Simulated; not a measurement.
# Tl2Sn2, PBE: a self-consistent calculation at fixed positions

Program: an electronic-structure code (development build), plane waves with its own PAW datasets. The cell matches entry 1539744 of the Crystallography Open Database, at 0.971 times its volume per atom.

## Input

Lengths are in Å, energies in eV and positions fractional. Keys for the starting density, mixing and convergence are left out.

```yaml
crystal:
  lattice:
    - [5.06239, 0.0, 0.0]
    - [0.0, 5.06239, 0.0]
    - [0.0, 0.0, 4.332542]
  atoms:
    - { symbol: Tl, position: [0.5, 0.5, 0.0] }
    - { symbol: Sn, position: [0.0, 0.5, 0.5] }
    - { symbol: Sn, position: [0.5, 0.0, 0.5] }
    - { symbol: Tl, position: [0.0, 0.0, 0.0] }
kpoints:
  mp_grid: { grid: [4, 4, 4], shift: [0.5, 0.5, 0.5] }
magnetization:
  spin_polarized: false
scf:
  occupations: { method: gaussian, width: 0.0271 }
  lower_state_search: "off"
hamiltonian:
  pseudopotentials: { kind: paw }
  xc: pbe
basis:
  ecutwfc: 420
```

## Result

- Free energy: -34936.3526 eV per cell, -8734.0882 eV per atom (its zero depends on the PAW datasets)
- Energy extrapolated to zero smearing: -34936.3507 eV per cell
- Valence electrons: 54
- k-points at the start of the run: 6
- Spin: not polarised

Electrons near each atom are the smooth valence density's integral over a sphere (radii in Å: Tl 1.40, Sn 1.40). The spheres may overlap, only waves up to 11 Å⁻¹ are summed, and the values aren't ionic charges.

| Atom | Electrons |
|---|---|
| Tl 1 | 11.27 |
| Sn 2 | 12.10 |
| Sn 3 | 12.10 |
| Tl 4 | 11.27 |

Long-wave Fourier components of the smooth valence density, as its integral over the cell times exp(-iG·r), in electrons:

| h k l | d, Å | Re | Im |
|---|---|---|---|
| 0 0 1 | 4.332 | -2.17 | 0.00 |
| 1 1 0 | 3.580 | -2.29 | 0.00 |
| 1 -1 0 | 3.580 | -2.29 | 0.00 |
| 1 1 1 | 2.760 | 27.5 | 0.00 |
| 1 1 -1 | 2.760 | 27.5 | 0.00 |
| 1 -1 1 | 2.760 | 27.5 | 0.00 |
| 1 -1 -1 | 2.760 | 27.5 | 0.00 |
| 0 2 0 | 2.531 | 25.0 | 0.00 |
| 2 0 0 | 2.531 | 25.0 | 0.00 |
| 0 2 1 | 2.186 | -2.74 | 0.00 |
| 0 2 -1 | 2.186 | -2.74 | 0.00 |
| 2 0 1 | 2.186 | -2.74 | 0.00 |
| 2 0 -1 | 2.186 | -2.74 | 0.00 |
| 0 0 2 | 2.166 | 20.3 | 0.00 |

This state isn't known to be the ground state.
